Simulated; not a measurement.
# Te4Ir4Mn2, r2SCAN: a self-consistent calculation at fixed positions

Program: an electronic-structure code (development build), plane waves with its own PAW datasets. The cell is a known structure type with other elements put in, then strained and with its atoms displaced. It was generated, and needn't be a real material.

## Input

Lengths are in Å, energies in eV and positions fractional. Keys for the starting density, mixing and convergence are left out.

```yaml
crystal:
  lattice:
    - [-0.059198, 0.104379, 5.915414]
    - [6.768944, -0.17207, -0.064876]
    - [3.250563, 6.131487, -2.881447]
  atoms:
    - { symbol: Te, position: [0.889246, 0.312987, 0.781705] }
    - { symbol: Te, position: [0.111601, 0.687178, 0.225812] }
    - { symbol: Te, position: [0.601368, 0.075359, 0.205729] }
    - { symbol: Te, position: [0.376198, 0.913942, 0.780182] }
    - { symbol: Ir, position: [0.125385, 0.17732, 0.289708] }
    - { symbol: Ir, position: [0.867854, 0.809881, 0.726755] }
    - { symbol: Ir, position: [0.357093, 0.471064, 0.71584] }
    - { symbol: Ir, position: [0.640574, 0.519397, 0.286754] }
    - { symbol: Mn, position: [0.261672, 0.99715, 0.004434] }
    - { symbol: Mn, position: [0.758599, 0.981068, 0.024972] }
kpoints:
  mp_grid: { grid: [4, 3, 3], shift: [0.5, 0.0, 0.5] }
magnetization:
  spin_polarized: false
scf:
  occupations: { method: fermi_dirac }
  lower_state_search: "off"
hamiltonian:
  pseudopotentials: { kind: paw }
  xc: r2scan
basis:
  ecutwfc: 500
```

## Result

- Free energy: -83565.8326 eV per cell, -8356.5833 eV per atom (its zero depends on the PAW datasets)
- Energy extrapolated to zero smearing: -83565.5683 eV per cell
- Valence electrons: 162
- k-points at the start of the run: 18
- Spin: not polarised

Electrons near each atom are the smooth valence density's integral over a sphere (radii in Å: Te 1.40, Ir 1.40, Mn 1.40). The spheres may overlap, only waves up to 11 Å⁻¹ are summed, and the values aren't ionic charges.

| Atom | Electrons |
|---|---|
| Te 1 | 13.98 |
| Te 2 | 14.07 |
| Te 3 | 14.38 |
| Te 4 | 14.14 |
| Ir 5 | 15.47 |
| Ir 6 | 15.47 |
| Ir 7 | 15.47 |
| Ir 8 | 15.45 |
| Mn 9 | 15.16 |
| Mn 10 | 15.07 |

Long-wave Fourier components of the smooth valence density, as its integral over the cell times exp(-iG·r), in electrons:

| h k l | d, Å | Re | Im |
|---|---|---|---|
| 0 0 1 | 6.261 | 25.9 | -2.00 |
| 0 1 0 | 6.080 | 23.1 | 2.28 |
| 0 1 1 | 5.827 | 24.5 | -1.21 |
| 1 0 0 | 5.418 | 1.71 | -1.16 |
| 1 0 -1 | 5.277 | -4.39 | 0.71 |
| 1 -1 -1 | 4.491 | -4.24 | -0.39 |
| 1 1 0 | 4.411 | 0.51 | -1.03 |
| 1 -1 0 | 3.757 | -0.09 | -1.73 |
| 0 1 -1 | 3.635 | 36.8 | 4.91 |
| 1 1 -1 | 3.619 | -3.55 | 1.40 |
| 1 1 1 | 3.593 | -2.55 | 1.24 |
| 1 -1 -2 | 3.550 | -3.37 | -1.35 |
| 0 1 2 | 3.473 | 33.9 | -5.60 |
| 1 0 1 | 3.466 | 1.47 | 1.75 |

This state isn't known to be the ground state.
